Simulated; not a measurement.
# N3C4Na4S4, PBEsol: a self-consistent calculation at fixed positions

Program: an electronic-structure code (development build), plane waves with its own PAW datasets. The cell is a crystal's, with a point defect. It was generated, and needn't be a real material.

## Input

Lengths are in Å, energies in eV and positions fractional. Keys for the starting density, mixing and convergence are left out.

```yaml
crystal:
  lattice:
    - [4.048498, 0.020245, 0.006683]
    - [0.028102, 5.697353, 0.055456]
    - [0.021987, 0.131447, 13.200211]
  atoms:
    - { symbol: "N", position: [0.243795, 0.717656, 0.065744] }
    - { symbol: "N", position: [0.272503, 0.781168, 0.568402] }
    - { symbol: "N", position: [0.740891, 0.280038, 0.942022] }
    - { symbol: C, position: [0.279324, 0.886128, 0.119424] }
    - { symbol: C, position: [0.254584, 0.592244, 0.624115] }
    - { symbol: C, position: [0.738795, 0.114529, 0.890307] }
    - { symbol: C, position: [0.756646, 0.377673, 0.385264] }
    - { symbol: Na, position: [0.242381, 0.946458, 0.399443] }
    - { symbol: Na, position: [0.231833, 0.577748, 0.903192] }
    - { symbol: Na, position: [0.743403, 0.057241, 0.599887] }
    - { symbol: Na, position: [0.765417, 0.422575, 0.102705] }
    - { symbol: S, position: [0.251537, 0.125908, 0.185065] }
    - { symbol: S, position: [0.232297, 0.390257, 0.689324] }
    - { symbol: S, position: [0.757694, 0.89372, 0.830464] }
    - { symbol: S, position: [0.733587, 0.611695, 0.310484] }
kpoints:
  mp_grid: { grid: [5, 3, 2], shift: [0.5, 0.5, 0.5] }
magnetization:
  spin_polarized: false
scf:
  occupations: { method: gaussian, width: 0.0278 }
  lower_state_search: "off"
hamiltonian:
  pseudopotentials: { kind: paw }
  xc: pbesol
total_charge: -2
basis:
  ecutwfc: 420
```

## Result

- Free energy: -11554.7836 eV per cell, -770.3189 eV per atom (its zero depends on the PAW datasets)
- Energy extrapolated to zero smearing: -11554.7807 eV per cell
- Valence electrons: 93
- k-points at the start of the run: 15
- Spin: not polarised

Electrons near each atom are the smooth valence density's integral over a sphere (radii in Å: N 1.02, C 1.06, Na 1.40, S 1.32). The spheres may overlap, only waves up to 11 Å⁻¹ are summed, and the values aren't ionic charges.

| Atom | Electrons |
|---|---|
| N 1 | 5.26 |
| N 2 | 5.09 |
| N 3 | 5.36 |
| C 4 | 4.73 |
| C 5 | 4.89 |
| C 6 | 5.15 |
| C 7 | 3.64 |
| Na 8 | 8.27 |
| Na 9 | 8.36 |
| Na 10 | 8.24 |
| Na 11 | 8.36 |
| S 12 | 5.70 |
| S 13 | 6.18 |
| S 14 | 6.02 |
| S 15 | 5.68 |

Long-wave Fourier components of the smooth valence density, as its integral over the cell times exp(-iG·r), in electrons:

| h k l | d, Å | Re | Im |
|---|---|---|---|
| 0 0 1 | 13.198 | 5.48 | 1.12 |
| 0 0 2 | 6.599 | 7.80 | -3.24 |
| 0 1 0 | 5.696 | -0.60 | 3.25 |
| 0 1 1 | 5.268 | -12.2 | -2.96 |
| 0 1 -1 | 5.193 | -12.7 | -3.64 |
| 0 0 3 | 4.399 | 2.41 | 5.08 |
| 0 1 2 | 4.355 | -2.22 | 3.22 |
| 0 1 -2 | 4.271 | 3.23 | 1.99 |
| 1 0 0 | 4.048 | 0.42 | -3.88 |
| 1 0 1 | 3.874 | 0.21 | 4.10 |
| 1 0 -1 | 3.867 | 2.12 | 3.56 |
| 0 1 3 | 3.515 | -6.21 | 0.16 |
| 1 0 2 | 3.456 | -1.38 | -0.52 |
| 0 1 -3 | 3.449 | -7.18 | -2.88 |

This state isn't known to be the ground state.
